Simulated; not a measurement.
# C2HgN2Se2, r2SCAN: a self-consistent calculation at fixed positions

Program: an electronic-structure code (development build), plane waves with its own PAW datasets. The cell is a known structure type with other elements put in, at an estimated volume. It was generated, and needn't be a real material.

## Input

Lengths are in Å, energies in eV and positions fractional. Keys for the starting density, mixing and convergence are left out.

```yaml
crystal:
  lattice:
    - [0.0, 4.160454, 0.0]
    - [5.598394, -2.080227, 0.0]
    - [0.609524, 0.0, -6.595483]
  atoms:
    - { symbol: C, position: [0.2597, 0.5194, 0.7739] }
    - { symbol: C, position: [0.7403, 0.4806, 0.2261] }
    - { symbol: Hg, position: [0.0, 0.0, 0.0] }
    - { symbol: "N", position: [0.358, 0.716, 0.8362] }
    - { symbol: "N", position: [0.642, 0.284, 0.1638] }
    - { symbol: Se, position: [0.1269, 0.2538, 0.6778] }
    - { symbol: Se, position: [0.8731, 0.7462, 0.3222] }
kpoints:
  mp_grid: { grid: [5, 3, 3], shift: [0.5, 0.5, 0.0] }
magnetization:
  spin_polarized: false
scf:
  occupations: { method: fermi_dirac }
  lower_state_search: "off"
hamiltonian:
  pseudopotentials: { kind: paw }
  xc: r2scan
basis:
  ecutwfc: 500
```

## Result

- Free energy: -26053.6464 eV per cell, -3721.9495 eV per atom (its zero depends on the PAW datasets)
- Energy extrapolated to zero smearing: -26053.6464 eV per cell
- Valence electrons: 70
- k-points at the start of the run: 23
- Spin: not polarised

Electrons near each atom are the smooth valence density's integral over a sphere (radii in Å: C 1.06, Hg 1.40, N 1.02, Se 1.40). The spheres may overlap, only waves up to 11 Å⁻¹ are summed, and the values aren't ionic charges.

| Atom | Electrons |
|---|---|
| C 1 | 4.78 |
| C 2 | 4.78 |
| Hg 3 | 18.58 |
| N 4 | 5.17 |
| N 5 | 5.17 |
| Se 6 | 15.56 |
| Se 7 | 15.56 |

Long-wave Fourier components of the smooth valence density, as the integral over the cell of the density times exp(-iG·r), in electrons:

| h k l | d, Å | Re | Im |
|---|---|---|---|
| 0 0 1 | 6.596 | 11.0 | 0.00 |
| 0 1 0 | 5.575 | 7.97 | 0.00 |
| 0 1 1 | 4.465 | 30.2 | 0.00 |
| 0 1 -1 | 4.077 | -1.65 | 0.00 |
| 1 0 0 | 3.898 | 26.7 | 0.00 |
| 1 -1 0 | 3.898 | 26.7 | 0.00 |
| 1 0 1 | 3.404 | 29.0 | 0.00 |
| 1 -1 -1 | 3.404 | 29.0 | 0.00 |
| 1 0 -1 | 3.309 | -20.3 | 0.00 |
| 1 -1 1 | 3.309 | -20.3 | 0.00 |
| 0 0 2 | 3.298 | -8.86 | 0.00 |
| 0 1 2 | 2.960 | -5.48 | 0.00 |
| 0 2 0 | 2.787 | -11.0 | 0.00 |
| 1 1 0 | 2.772 | 2.90 | 0.00 |

This state isn't known to be the ground state.
